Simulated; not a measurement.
# La2Bi2, PBE: a self-consistent calculation at fixed positions

Program: an electronic-structure code (development build), plane waves with its own PAW datasets. The cell is strained, with displaced atoms. It was generated, and needn't be a real material.

## Input

Lengths are in Å, energies in eV and positions fractional. Keys for the starting density, mixing and convergence are left out.

```yaml
crystal:
  lattice:
    - [-3.447156, 6.584754, 3.391777]
    - [3.414417, -0.031005, 3.42105]
    - [3.301836, 3.17893, 0.081575]
  atoms:
    - { symbol: La, position: [0.029084, 0.020972, 0.985059] }
    - { symbol: La, position: [0.520533, 0.470499, 0.922766] }
    - { symbol: Bi, position: [0.261438, 0.691801, 0.531781] }
    - { symbol: Bi, position: [0.700452, 0.214621, 0.462641] }
kpoints:
  mp_grid: { grid: [3, 5, 5], shift: [0.5, 0.5, 0.0] }
magnetization:
  spin_polarized: false
scf:
  occupations: { method: fermi_dirac }
  lower_state_search: "off"
hamiltonian:
  pseudopotentials: { kind: paw }
  xc: pbe
basis:
  ecutwfc: 420
```

## Result

- Free energy: -37296.3224 eV per cell, -9324.0806 eV per atom (its zero depends on the PAW datasets)
- Energy extrapolated to zero smearing: -37296.3172 eV per cell
- Valence electrons: 52
- k-points at the start of the run: 38
- Spin: not polarised

Electrons near each atom are the smooth valence density's integral over a sphere (radii in Å: La 1.40, Bi 1.40). The spheres may overlap, only waves up to 11 Å⁻¹ are summed, and the values aren't ionic charges.

| Atom | Electrons |
|---|---|
| La 1 | 8.13 |
| La 2 | 8.30 |
| Bi 3 | 13.08 |
| Bi 4 | 13.08 |

Long-wave Fourier components of the smooth valence density, as its integral over the cell times exp(-iG·r), in electrons:

| h k l | d, Å | Re | Im |
|---|---|---|---|
| 1 0 0 | 7.761 | -5.24 | -1.08 |
| 0 1 0 | 4.073 | -1.46 | -2.35 |
| 0 1 1 | 4.038 | -1.62 | -4.92 |
| 1 -1 0 | 3.899 | -8.08 | 1.32 |
| 2 0 0 | 3.881 | -7.36 | -7.98 |
| 1 0 1 | 3.864 | 8.20 | -1.38 |
| 1 1 1 | 3.850 | -6.84 | -6.23 |
| 0 0 1 | 3.728 | -8.82 | 2.75 |
| 1 1 0 | 3.371 | 25.5 | 5.98 |
| 1 -1 -1 | 3.363 | 25.5 | -7.48 |
| 2 0 1 | 3.241 | 22.3 | 3.43 |
| 2 -1 0 | 3.094 | 7.42 | 0.45 |
| 2 1 1 | 3.060 | 6.93 | 0.93 |
| 1 0 -1 | 3.013 | 0.11 | 1.22 |

This state isn't known to be the ground state.
